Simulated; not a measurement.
# Li2Mn2O4, r2SCAN +U: a self-consistent calculation at fixed positions

Program: an electronic-structure code (development build), plane waves with its own PAW datasets. The cell matches entry 4001898 of the Crystallography Open Database, at 1.044 times its volume per atom.

## Input

Lengths are in Å, energies in eV and positions fractional. Keys for the starting density, mixing and convergence are left out.

```yaml
crystal:
  lattice:
    - [4.64029266, 0.0, 0.0]
    - [0.0, 5.83536585, 0.0]
    - [0.0, 0.0, 2.84869738]
  symmetry: { detect: false, time_reversal: true }
  atoms:
    - { symbol: Li, position: [0.25, 0.1161, 0.25] }
    - { symbol: Li, position: [0.75, 0.8839, 0.75] }
    - { symbol: Mn, position: [0.25, 0.63477, 0.25], spin: 4.5 }
    - { symbol: Mn, position: [0.75, 0.36523, 0.75], spin: 4.5 }
    - { symbol: O, position: [0.75, 0.1423, 0.25] }
    - { symbol: O, position: [0.25, 0.8577, 0.75] }
    - { symbol: O, position: [0.75, 0.5993, 0.25] }
    - { symbol: O, position: [0.25, 0.4007, 0.75] }
kpoints:
  mp_grid: { grid: [4, 3, 6], shift: [0.0, 0.5, 0.0] }
magnetization:
  spin_polarized: true
scf:
  occupations: { method: fermi_dirac }
  lower_state_search: standard
hamiltonian:
  pseudopotentials: { kind: paw }
  xc: r2scan
  hubbard:
    projectors: all-electron-ortho-atomic
    sites: [{ species: Mn, l: d, u_eff: 4.31 }]
basis:
  ecutwfc: 500
```

## Result

- Free energy: -10496.0877 eV per cell, -1312.0110 eV per atom (its zero depends on the PAW datasets)
- Energy extrapolated to zero smearing: -10496.0876 eV per cell
- Valence electrons: 60
- k-points at the start of the run: 38
- Spin: collinear
- Total spin moment of the cell: about 0.0 μB

Electrons near each atom are the smooth valence density's integral over a sphere (radii in Å: Li 1.40, Mn 1.40, O 0.95). The spheres may overlap, only waves up to 11 Å⁻¹ are summed, and the values aren't ionic charges. The spin moments are the program's own, from other spheres that don't overlap.

| Atom | Electrons | Spin moment, μB |
|---|---|---|
| Li 1 | 3.11 | 0.00 |
| Li 2 | 3.11 | 0.00 |
| Mn 3 | 14.88 | -3.46 |
| Mn 4 | 14.88 | 3.46 |
| O 5 | 5.76 | -0.06 |
| O 6 | 5.76 | 0.06 |
| O 7 | 5.76 | -0.13 |
| O 8 | 5.76 | 0.13 |

Long-wave Fourier components of the smooth valence density, as its integral over the cell times exp(-iG·r), in electrons:

| h k l | d, Å | Re | Im |
|---|---|---|---|
| 0 1 0 | 5.835 | -15.8 | 0.00 |
| 1 1 0 | 3.632 | 16.1 | 0.00 |
| 1 -1 0 | 3.632 | -16.1 | 0.00 |
| 0 2 0 | 2.918 | -1.13 | 0.00 |
| 0 1 1 | 2.560 | 9.95 | 0.00 |
| 0 1 -1 | 2.560 | -9.95 | 0.00 |
| 1 2 0 | 2.470 | -6.19 | 0.00 |
| 1 -2 0 | 2.470 | 6.19 | 0.00 |
| 1 0 1 | 2.428 | -5.71 | 0.00 |
| 1 0 -1 | 2.428 | 5.71 | 0.00 |
| 2 0 0 | 2.320 | -34.9 | 0.00 |
| 1 1 1 | 2.241 | 7.36 | 0.00 |
| 1 1 -1 | 2.241 | -7.36 | 0.00 |
| 1 -1 1 | 2.241 | 7.36 | 0.00 |

This state isn't known to be the ground state.
